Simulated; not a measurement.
# Bi2Ag2K4, r2SCAN: a self-consistent calculation at fixed positions

Program: an electronic-structure code (development build), plane waves with its own PAW datasets. The cell is strained, with displaced atoms. It was generated, and needn't be a real material.

## Input

Lengths are in Å, energies in eV and positions fractional. Keys for the starting density, mixing and convergence are left out.

```yaml
crystal:
  lattice:
    - [5.337988, 4.120925, -0.044112]
    - [5.43704, -4.245745, 0.051717]
    - [-0.004559, 0.072386, -6.4705]
  atoms:
    - { symbol: Bi, position: [0.225035, 0.791384, 0.742787] }
    - { symbol: Bi, position: [0.778579, 0.24793, 0.253061] }
    - { symbol: Ag, position: [0.522058, 0.506741, 0.992912] }
    - { symbol: Ag, position: [0.480227, 0.494248, 0.504468] }
    - { symbol: K, position: [0.682986, 0.951537, 0.754045] }
    - { symbol: K, position: [0.317024, 0.036646, 0.240059] }
    - { symbol: K, position: [0.998467, 0.698648, 0.2636] }
    - { symbol: K, position: [0.039984, 0.329506, 0.784709] }
kpoints:
  mp_grid: { grid: [3, 3, 3], shift: [0.0, 0.0, 0.0] }
magnetization:
  spin_polarized: false
scf:
  occupations: { method: fermi_dirac }
  lower_state_search: "off"
hamiltonian:
  pseudopotentials: { kind: paw }
  xc: r2scan
basis:
  ecutwfc: 500
```

## Result

- Free energy: -46203.0819 eV per cell, -5775.3852 eV per atom (its zero depends on the PAW datasets)
- Energy extrapolated to zero smearing: -46203.0812 eV per cell
- Valence electrons: 104
- k-points at the start of the run: 14
- Spin: not polarised

Electrons near each atom are the smooth valence density's integral over a sphere (radii in Å: Bi 1.40, Ag 1.40, K 1.40). The spheres may overlap, only waves up to 11 Å⁻¹ are summed, and the values aren't ionic charges.

| Atom | Electrons |
|---|---|
| Bi 1 | 12.96 |
| Bi 2 | 12.95 |
| Ag 3 | 17.99 |
| Ag 4 | 18.02 |
| K 5 | 7.83 |
| K 6 | 7.83 |
| K 7 | 7.83 |
| K 8 | 7.82 |

Long-wave Fourier components of the smooth valence density, as the integral over the cell of the density times exp(-iG·r), in electrons:

| h k l | d, Å | Re | Im |
|---|---|---|---|
| 0 1 0 | 6.682 | -22.5 | 0.78 |
| 1 0 0 | 6.533 | -21.2 | -1.63 |
| 0 0 1 | 6.469 | 0.81 | 1.12 |
| 1 1 0 | 5.386 | 40.7 | -2.42 |
| 0 1 -1 | 4.692 | 13.9 | -1.38 |
| 1 0 1 | 4.636 | 12.4 | 2.15 |
| 0 1 1 | 4.605 | -13.8 | -0.38 |
| 1 0 -1 | 4.558 | -11.2 | 5.59 |
| 1 -1 0 | 4.182 | 4.53 | -2.23 |
| 1 1 -1 | 4.141 | -1.91 | -5.40 |
| 1 1 1 | 4.137 | -1.69 | -8.11 |
| 1 -1 1 | 3.549 | -16.3 | 1.45 |
| 1 -1 -1 | 3.476 | 16.7 | -3.39 |
| 0 2 0 | 3.341 | 12.8 | 6.00 |

This state isn't known to be the ground state.
